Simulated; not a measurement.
# PtK2Hg5Bi, r2SCAN: a self-consistent calculation at fixed positions

Program: an electronic-structure code (development build), plane waves with its own PAW datasets. The cell is a crystal's, with a point defect. It was generated, and needn't be a real material.

## Input

Lengths are in Å, energies in eV and positions fractional. Keys for the starting density, mixing and convergence are left out.

```yaml
crystal:
  lattice:
    - [-0.008236, 4.907125, 4.851588]
    - [4.853468, -0.039983, 4.883335]
    - [4.853401, 4.938805, -0.039915]
  atoms:
    - { symbol: Pt, position: [0.998603, 0.004599, 0.010233] }
    - { symbol: K, position: [0.243967, 0.25832, 0.250231] }
    - { symbol: K, position: [0.752247, 0.744506, 0.749809] }
    - { symbol: Hg, position: [0.757191, 0.232051, 0.253174] }
    - { symbol: Hg, position: [0.233485, 0.759289, 0.239444] }
    - { symbol: Hg, position: [0.250006, 0.755207, 0.758117] }
    - { symbol: Hg, position: [0.76701, 0.247831, 0.743962] }
    - { symbol: Hg, position: [0.244479, 0.228541, 0.769238] }
    - { symbol: Bi, position: [0.754982, 0.770079, 0.238778] }
kpoints:
  mp_grid: { grid: [3, 3, 3], shift: [0.5, 0.5, 0.5] }
magnetization:
  spin_polarized: false
scf:
  occupations: { method: fermi_dirac, width: 0.043 }
  lower_state_search: "off"
hamiltonian:
  pseudopotentials: { kind: paw }
  xc: r2scan
basis:
  ecutwfc: 500
```

## Result

- Free energy: -97167.6312 eV per cell, -10796.4035 eV per atom (its zero depends on the PAW datasets)
- Energy extrapolated to zero smearing: -97167.6123 eV per cell
- Valence electrons: 151
- k-points at the start of the run: 14
- Spin: not polarised

Electrons near each atom are the smooth valence density's integral over a sphere (radii in Å: Pt 1.40, K 1.40, Hg 1.40, Bi 1.40). The spheres may overlap, only waves up to 11 Å⁻¹ are summed, and the values aren't ionic charges.

| Atom | Electrons |
|---|---|
| Pt 1 | 18.25 |
| K 2 | 7.88 |
| K 3 | 7.88 |
| Hg 4 | 18.83 |
| Hg 5 | 18.82 |
| Hg 6 | 18.70 |
| Hg 7 | 18.68 |
| Hg 8 | 18.81 |
| Bi 9 | 13.10 |

Long-wave Fourier components of the smooth valence density, as its integral over the cell times exp(-iG·r), in electrons:

| h k l | d, Å | Re | Im |
|---|---|---|---|
| 0 0 1 | 5.680 | 19.3 | 3.95 |
| 0 1 0 | 5.680 | 22.4 | -5.32 |
| 1 0 0 | 5.632 | 21.1 | -4.87 |
| 1 1 1 | 5.619 | 22.6 | -6.27 |
| 1 0 1 | 4.943 | 29.4 | -5.56 |
| 1 1 0 | 4.887 | 39.3 | -1.59 |
| 0 1 1 | 4.857 | 29.2 | -0.83 |
| 0 1 -1 | 3.501 | 1.26 | 2.77 |
| 1 -1 0 | 3.467 | -8.86 | 1.35 |
| 1 1 2 | 3.462 | -8.97 | -3.69 |
| 2 1 1 | 3.450 | 1.11 | -2.71 |
| 1 0 -1 | 3.448 | 0.72 | -2.06 |
| 1 2 1 | 3.442 | 1.15 | -2.52 |
| 1 -1 1 | 2.986 | 13.7 | 3.69 |

This state isn't known to be the ground state.
